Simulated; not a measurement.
# Pd8Er8Si8, a composed functional: a self-consistent calculation at fixed positions

Program: an electronic-structure code (development build), plane waves with its own PAW datasets. The cell is disordered. It was generated, and needn't be a real material.

## Input

Lengths are in Å, energies in eV and positions fractional. Keys for the starting density, mixing and convergence are left out.

```yaml
crystal:
  lattice:
    - [8.740489, -0.20027, -1.089665]
    - [0.454476, 6.774555, 1.211346]
    - [0.753591, -1.575168, 8.220123]
  atoms:
    - { symbol: Pd, position: [0.787739, 0.917136, 0.136826] }
    - { symbol: Pd, position: [0.482678, 0.571789, 0.974855] }
    - { symbol: Pd, position: [0.754179, 0.648389, 0.869874] }
    - { symbol: Pd, position: [0.187011, 0.223842, 0.360231] }
    - { symbol: Pd, position: [0.584925, 0.207909, 0.992164] }
    - { symbol: Pd, position: [0.101529, 0.929116, 0.879477] }
    - { symbol: Pd, position: [0.999878, 0.641559, 0.057501] }
    - { symbol: Pd, position: [0.875323, 0.290297, 0.051932] }
    - { symbol: Er, position: [0.560885, 0.3954, 0.669641] }
    - { symbol: Er, position: [0.715755, 0.542913, 0.285462] }
    - { symbol: Er, position: [0.474967, 0.857405, 0.665005] }
    - { symbol: Er, position: [0.359122, 0.933302, 0.105719] }
    - { symbol: Er, position: [0.800486, 0.046392, 0.759347] }
    - { symbol: Er, position: [0.590151, 0.113334, 0.366859] }
    - { symbol: Er, position: [0.937034, 0.446062, 0.626724] }
    - { symbol: Er, position: [0.125466, 0.7084, 0.382825] }
    - { symbol: Si, position: [0.343906, 0.176949, 0.827967] }
    - { symbol: Si, position: [0.252127, 0.638264, 0.805556] }
    - { symbol: Si, position: [0.252368, 0.430245, 0.591374] }
    - { symbol: Si, position: [0.905449, 0.170098, 0.378023] }
    - { symbol: Si, position: [0.147196, 0.13058, 0.641332] }
    - { symbol: Si, position: [0.111529, 0.359428, 0.906273] }
    - { symbol: Si, position: [0.355763, 0.416388, 0.196049] }
    - { symbol: Si, position: [0.055895, 0.008692, 0.168297] }
kpoints:
  mp_grid: { grid: [2, 3, 2], shift: [0.0, 0.0, 0.0] }
magnetization:
  spin_polarized: false
scf:
  occupations: { method: fermi_dirac }
  lower_state_search: "off"
hamiltonian:
  pseudopotentials: { kind: paw }
  xc: { exchange: rpbe, correlation: pbe }
basis:
  ecutwfc: 420
```

## Result

- Free energy: -157744.0306 eV per cell, -6572.6679 eV per atom (its zero depends on the PAW datasets)
- Energy extrapolated to zero smearing: -157741.8202 eV per cell
- Valence electrons: 352
- k-points at the start of the run: 8
- Spin: not polarised

Electrons near each atom are the smooth valence density's integral over a sphere (radii in Å: Pd 1.40, Er 1.40, Si 1.40). The spheres may overlap, only waves up to 11 Å⁻¹ are summed, and the values aren't ionic charges.

| Atom | Electrons |
|---|---|
| Pd 1 | 17.29 |
| Pd 2 | 17.43 |
| Pd 3 | 17.27 |
| Pd 4 | 17.49 |
| Pd 5 | 17.35 |
| Pd 6 | 17.43 |
| Pd 7 | 17.36 |
| Pd 8 | 17.34 |
| Er 9 | 20.16 |
| Er 10 | 19.95 |
| Er 11 | 20.06 |
| Er 12 | 20.06 |
| Er 13 | 20.03 |
| Er 14 | 20.08 |
| Er 15 | 20.18 |
| Er 16 | 20.02 |
| Si 17 | 3.55 |
| Si 18 | 3.52 |
| Si 19 | 3.71 |
| Si 20 | 3.29 |
| Si 21 | 3.61 |
| Si 22 | 3.39 |
| Si 23 | 3.11 |
| Si 24 | 3.57 |

Long-wave Fourier components of the smooth valence density, as the integral over the cell of the density times exp(-iG·r), in electrons:

| h k l | d, Å | Re | Im |
|---|---|---|---|
| 1 0 0 | 8.805 | -5.57 | 42.6 |
| 0 0 1 | 8.400 | 39.8 | 3.44 |
| 0 1 0 | 6.895 | 1.42 | -0.05 |
| 1 0 -1 | 6.163 | 15.2 | 31.0 |
| 1 0 1 | 5.996 | -11.8 | 8.62 |
| 1 1 0 | 5.485 | 5.97 | -6.10 |
| 1 -1 0 | 5.374 | -33.4 | -31.0 |
| 0 1 -1 | 5.345 | 13.9 | 27.2 |
| 0 1 1 | 5.315 | 13.6 | 13.2 |
| 1 1 -1 | 4.639 | 10.4 | -23.2 |
| 1 -1 -1 | 4.552 | 33.2 | -21.1 |
| 1 1 1 | 4.548 | 32.1 | 18.5 |
| 1 -1 1 | 4.502 | -3.48 | 0.35 |
| 2 0 0 | 4.402 | 14.2 | -18.7 |

This state isn't known to be the ground state. Spin polarisation was switched off, and a magnetic state may lie much lower.
